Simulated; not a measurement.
# N4Ge4Ca11, RPBE: a self-consistent calculation at fixed positions

Program: an electronic-structure code (development build), plane waves with its own PAW datasets. The cell is a crystal's, with a point defect. It was generated, and needn't be a real material.

## Input

Lengths are in Å, energies in eV and positions fractional. Keys for the starting density, mixing and convergence are left out.

```yaml
crystal:
  lattice:
    - [4.681001, 0.137635, -4.684779]
    - [0.174225, 9.465537, -0.101045]
    - [4.842258, 0.03659, 4.846037]
  atoms:
    - { symbol: "N", position: [0.009737, 0.239304, 0.501822] }
    - { symbol: "N", position: [0.017384, 0.75489, 0.508752] }
    - { symbol: "N", position: [0.496933, 0.254877, 0.991466] }
    - { symbol: "N", position: [0.502727, 0.747131, 0.998072] }
    - { symbol: Ge, position: [0.004501, 0.992391, 0.001616] }
    - { symbol: Ge, position: [0.002424, 0.498514, 0.992748] }
    - { symbol: Ge, position: [0.50458, 0.002905, 0.507843] }
    - { symbol: Ge, position: [0.521223, 0.504757, 0.490875] }
    - { symbol: Ca, position: [0.253147, 0.251104, 0.737937] }
    - { symbol: Ca, position: [0.756482, 0.248204, 0.253366] }
    - { symbol: Ca, position: [0.744455, 0.753255, 0.249927] }
    - { symbol: Ca, position: [0.006225, 0.003278, 0.490353] }
    - { symbol: Ca, position: [0.018593, 0.501016, 0.500833] }
    - { symbol: Ca, position: [0.498373, 0.998993, 0.999555] }
    - { symbol: Ca, position: [0.504175, 0.493795, 0.995521] }
    - { symbol: Ca, position: [0.255818, 0.251783, 0.25266] }
    - { symbol: Ca, position: [0.251812, 0.749853, 0.2583] }
    - { symbol: Ca, position: [0.737122, 0.262852, 0.747895] }
    - { symbol: Ca, position: [0.744474, 0.743781, 0.740162] }
kpoints:
  mp_grid: { grid: [3, 2, 3], shift: [0.5, 0.0, 0.0] }
magnetization:
  spin_polarized: false
scf:
  occupations: { method: fermi_dirac }
  lower_state_search: "off"
hamiltonian:
  pseudopotentials: { kind: paw }
  xc: rpbe
basis:
  ecutwfc: 420
```

## Result

- Free energy: -38787.3633 eV per cell, -2041.4402 eV per atom (its zero depends on the PAW datasets)
- Energy extrapolated to zero smearing: -38787.1323 eV per cell
- Valence electrons: 186
- k-points at the start of the run: 10
- Spin: not polarised

Electrons near each atom are the smooth valence density's integral over a sphere (radii in Å: N 1.02, Ge 1.40, Ca 1.40). The spheres may overlap, only waves up to 11 Å⁻¹ are summed, and the values aren't ionic charges.

| Atom | Electrons |
|---|---|
| N 1 | 4.82 |
| N 2 | 4.69 |
| N 3 | 4.82 |
| N 4 | 4.69 |
| Ge 5 | 12.71 |
| Ge 6 | 12.73 |
| Ge 7 | 12.76 |
| Ge 8 | 12.78 |
| Ca 9 | 8.62 |
| Ca 10 | 8.54 |
| Ca 11 | 8.56 |
| Ca 12 | 8.63 |
| Ca 13 | 8.53 |
| Ca 14 | 8.54 |
| Ca 15 | 8.60 |
| Ca 16 | 8.58 |
| Ca 17 | 8.56 |
| Ca 18 | 8.59 |
| Ca 19 | 8.53 |

Long-wave Fourier components of the smooth valence density, as its integral over the cell times exp(-iG·r), in electrons:

| h k l | d, Å | Re | Im |
|---|---|---|---|
| 0 1 0 | 9.459 | -0.76 | -8.90 |
| 0 0 1 | 6.850 | -2.07 | -7.83 |
| 1 0 0 | 6.618 | -1.54 | 7.97 |
| 0 1 1 | 5.577 | 7.39 | -0.99 |
| 1 1 0 | 5.531 | -7.34 | -1.13 |
| 0 1 -1 | 5.520 | -8.70 | 1.57 |
| 1 -1 0 | 5.321 | 8.58 | -2.30 |
| 1 0 -1 | 4.763 | 6.48 | 0.83 |
| 1 0 1 | 4.757 | -8.26 | -0.85 |
| 0 2 0 | 4.729 | 6.67 | 1.30 |
| 1 1 1 | 4.315 | -0.28 | -7.96 |
| 1 1 -1 | 4.292 | 0.23 | 10.3 |
| 1 -1 -1 | 4.216 | -2.59 | -5.52 |
| 1 -1 1 | 4.188 | 1.86 | 4.28 |

This state isn't known to be the ground state.
